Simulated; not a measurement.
# Eu4Pd4Si4, r2SCAN: a self-consistent calculation at fixed positions

Program: an electronic-structure code (development build), plane waves with its own PAW datasets. The cell is a known structure type with other elements put in, then strained and with its atoms displaced. It was generated, and needn't be a real material.

## Input

Lengths are in Å, energies in eV and positions fractional. Keys for the starting density, mixing and convergence are left out.

```yaml
crystal:
  lattice:
    - [6.256396, 0.015974, -0.031502]
    - [0.015857, 6.161143, -0.025869]
    - [-2.536852, -0.035967, 7.195204]
  atoms:
    - { symbol: Eu, position: [0.333917, 0.15496, 0.134767] }
    - { symbol: Eu, position: [0.188424, 0.620535, 0.378488] }
    - { symbol: Eu, position: [0.702325, 0.856252, 0.900707] }
    - { symbol: Eu, position: [0.821541, 0.388401, 0.604624] }
    - { symbol: Pd, position: [0.937055, 0.100077, 0.320828] }
    - { symbol: Pd, position: [0.567472, 0.6073, 0.216863] }
    - { symbol: Pd, position: [0.070301, 0.910722, 0.691319] }
    - { symbol: Pd, position: [0.42353, 0.378717, 0.81245] }
    - { symbol: Si, position: [0.329557, 0.110437, 0.57746] }
    - { symbol: Si, position: [0.18452, 0.618526, 0.926412] }
    - { symbol: Si, position: [0.726956, 0.887474, 0.454835] }
    - { symbol: Si, position: [0.833145, 0.356152, 0.050063] }
kpoints:
  mp_grid: { grid: [3, 3, 3], shift: [0.5, 0.0, 0.5] }
magnetization:
  spin_polarized: false
scf:
  occupations: { method: gaussian, width: 0.1186 }
  lower_state_search: standard
hamiltonian:
  pseudopotentials: { kind: paw }
  xc: r2scan
basis:
  ecutwfc: 500
```

## Result

- Free energy: -65599.0827 eV per cell, -5466.5902 eV per atom (its zero depends on the PAW datasets)
- Energy extrapolated to zero smearing: -65598.9908 eV per cell
- Valence electrons: 156
- k-points at the start of the run: 14
- Spin: not polarised

Electrons near each atom are the smooth valence density's integral over a sphere (radii in Å: Eu 1.40, Pd 1.40, Si 1.40). The spheres may overlap, only waves up to 11 Å⁻¹ are summed, and the values aren't ionic charges.

| Atom | Electrons |
|---|---|
| Eu 1 | 14.65 |
| Eu 2 | 14.65 |
| Eu 3 | 14.63 |
| Eu 4 | 14.66 |
| Pd 5 | 17.45 |
| Pd 6 | 17.33 |
| Pd 7 | 17.50 |
| Pd 8 | 17.42 |
| Si 9 | 3.36 |
| Si 10 | 3.26 |
| Si 11 | 3.54 |
| Si 12 | 3.17 |

Long-wave Fourier components of the smooth valence density, as its integral over the cell times exp(-iG·r), in electrons:

| h k l | d, Å | Re | Im |
|---|---|---|---|
| 0 0 1 | 7.182 | -3.94 | -3.03 |
| 0 1 0 | 6.161 | -1.52 | -2.31 |
| 1 0 0 | 5.890 | 1.46 | -0.36 |
| 1 0 -1 | 5.567 | -27.7 | -3.69 |
| 0 1 -1 | 4.695 | 2.63 | -2.34 |
| 0 1 1 | 4.657 | 3.59 | 1.82 |
| 1 1 0 | 4.262 | 21.2 | 3.01 |
| 1 -1 0 | 4.253 | 30.3 | -0.86 |
| 1 1 -1 | 4.148 | -7.68 | 7.30 |
| 1 -1 -1 | 4.113 | 0.02 | -0.16 |
| 1 0 1 | 3.948 | -32.1 | 3.43 |
| 1 0 -2 | 3.664 | 5.29 | 7.32 |
| 0 0 2 | 3.591 | -29.6 | 5.17 |
| 1 -1 1 | 3.329 | 40.8 | 0.14 |

This state isn't known to be the ground state.
